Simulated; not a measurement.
# CH4, r2SCAN: a self-consistent calculation at fixed positions

Program: an electronic-structure code (development build), plane waves with its own PAW datasets. The system is an isolated atom, molecule or cluster in a periodic box.

## Input

Lengths are in Å, energies in eV and positions fractional. Keys for the starting density, mixing and convergence are left out.

```yaml
crystal:
  lattice:
    - [9.059749, 0.0, 0.0]
    - [0.0, 9.118146, 0.0]
    - [0.0, 0.0, 9.186401]
  atoms:
    - { symbol: C, position: [0.48741447, 0.515232711, 0.485842767] }
    - { symbol: H, position: [0.423767374, 0.409205776, 0.507357509] }
    - { symbol: H, position: [0.474448803, 0.577272244, 0.59383465] }
    - { symbol: H, position: [0.411843406, 0.590794224, 0.40616535] }
    - { symbol: H, position: [0.588156594, 0.503781035, 0.450619309] }
kpoints:
  mp_grid: { grid: [1, 1, 1], shift: [0.0, 0.0, 0.0] }
magnetization:
  spin_polarized: false
scf:
  occupations: { method: fermi_dirac, width: 0.0315 }
  lower_state_search: "off"
hamiltonian:
  pseudopotentials: { kind: paw }
  xc: r2scan
basis:
  ecutwfc: 500
```

## Result

- Free energy: -316.0410 eV per cell, -63.2082 eV per atom (its zero depends on the PAW datasets)
- Energy extrapolated to zero smearing: -316.0410 eV per cell
- Valence electrons: 8
- k-points at the start of the run: 1
- Spin: not polarised

Electrons near each atom are the smooth valence density's integral over a sphere (radii in Å: C 1.06, H 0.66). The spheres may overlap, only waves up to 11 Å⁻¹ are summed, and the values aren't ionic charges.

| Atom | Electrons |
|---|---|
| C 1 | 4.49 |
| H 2 | 0.81 |
| H 3 | 0.81 |
| H 4 | 0.74 |
| H 5 | 1.03 |

Long-wave Fourier components of the smooth valence density, as its integral over the cell times exp(-iG·r), in electrons:

| h k l | d, Å | Re | Im |
|---|---|---|---|
| 0 0 1 | 9.186 | -7.21 | -0.59 |
| 0 1 0 | 9.118 | -7.17 | 0.83 |
| 1 0 0 | 9.060 | -7.19 | -0.89 |
| 0 1 1 | 6.471 | 6.58 | -0.11 |
| 0 1 -1 | 6.471 | 6.40 | -1.18 |
| 1 0 1 | 6.450 | 6.43 | 1.22 |
| 1 0 -1 | 6.450 | 6.56 | 0.30 |
| 1 1 0 | 6.427 | 6.56 | -0.06 |
| 1 -1 0 | 6.427 | 6.35 | 1.45 |
| 1 1 1 | 5.266 | -5.93 | -0.53 |
| 1 1 -1 | 5.266 | -5.89 | 0.52 |
| 1 -1 1 | 5.266 | -5.70 | -1.52 |
| 1 -1 -1 | 5.266 | -5.88 | -0.86 |
| 0 0 2 | 4.593 | 5.31 | 0.96 |

This state isn't known to be the ground state.
